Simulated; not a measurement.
# MoO6CoSr2, r2SCAN: a self-consistent calculation at fixed positions

Program: an electronic-structure code (development build), plane waves with its own PAW datasets. The cell is strained, with displaced atoms. It was generated, and needn't be a real material.

## Input

Lengths are in Å, energies in eV and positions fractional. Keys for the starting density, mixing and convergence are left out.

```yaml
crystal:
  lattice:
    - [0.009577, 3.941531, 3.939618]
    - [3.957111, 0.00044, 3.948755]
    - [3.930677, 3.924233, 0.026874]
  atoms:
    - { symbol: Mo, position: [0.00281, 0.983236, 0.026403] }
    - { symbol: O, position: [0.766255, 0.255036, 0.245569] }
    - { symbol: O, position: [0.261809, 0.745377, 0.248614] }
    - { symbol: O, position: [0.287163, 0.738732, 0.738491] }
    - { symbol: O, position: [0.74676, 0.244699, 0.737737] }
    - { symbol: O, position: [0.238501, 0.252878, 0.746029] }
    - { symbol: O, position: [0.757273, 0.772574, 0.249872] }
    - { symbol: Co, position: [0.522813, 0.496849, 0.498446] }
    - { symbol: Sr, position: [0.231114, 0.256904, 0.257136] }
    - { symbol: Sr, position: [0.746798, 0.747844, 0.757481] }
kpoints:
  mp_grid: { grid: [4, 4, 4], shift: [0.0, 0.5, 0.5] }
magnetization:
  spin_polarized: false
scf:
  occupations: { method: fermi_dirac, width: 0.0461 }
  lower_state_search: "off"
hamiltonian:
  pseudopotentials: { kind: paw }
  xc: r2scan
basis:
  ecutwfc: 500
```

## Result

- Free energy: -20628.7858 eV per cell, -2062.8786 eV per atom (its zero depends on the PAW datasets)
- Energy extrapolated to zero smearing: -20628.7578 eV per cell
- Valence electrons: 87
- k-points at the start of the run: 32
- Spin: not polarised

Electrons near each atom are the smooth valence density's integral over a sphere (radii in Å: Mo 1.40, O 0.95, Co 1.39, Sr 1.40). The spheres may overlap, only waves up to 11 Å⁻¹ are summed, and the values aren't ionic charges.

| Atom | Electrons |
|---|---|
| Mo 1 | 13.52 |
| O 2 | 5.76 |
| O 3 | 5.76 |
| O 4 | 5.71 |
| O 5 | 5.73 |
| O 6 | 5.71 |
| O 7 | 5.82 |
| Co 8 | 17.47 |
| Sr 9 | 8.02 |
| Sr 10 | 8.02 |

Long-wave Fourier components of the smooth valence density, as the integral over the cell of the density times exp(-iG·r), in electrons:

| h k l | d, Å | Re | Im |
|---|---|---|---|
| 1 1 1 | 4.557 | -4.08 | 0.74 |
| 0 1 0 | 4.556 | -4.60 | 0.63 |
| 1 0 0 | 4.542 | -4.06 | 2.01 |
| 0 0 1 | 4.516 | -5.19 | -1.67 |
| 0 1 1 | 3.939 | 21.4 | -0.05 |
| 1 0 1 | 3.933 | 21.1 | -4.98 |
| 1 1 0 | 3.931 | 21.4 | -2.37 |
| 1 2 1 | 2.795 | 19.0 | 1.49 |
| 1 -1 0 | 2.789 | 18.6 | 0.81 |
| 2 1 1 | 2.786 | 18.2 | -5.18 |
| 1 1 2 | 2.777 | 18.4 | -3.97 |
| 0 1 -1 | 2.774 | 18.4 | 2.89 |
| 1 0 -1 | 2.770 | 18.5 | 1.43 |
| 0 2 1 | 2.382 | -2.63 | -0.34 |

This state isn't known to be the ground state. Spin polarisation was switched off, and a magnetic state may lie much lower.
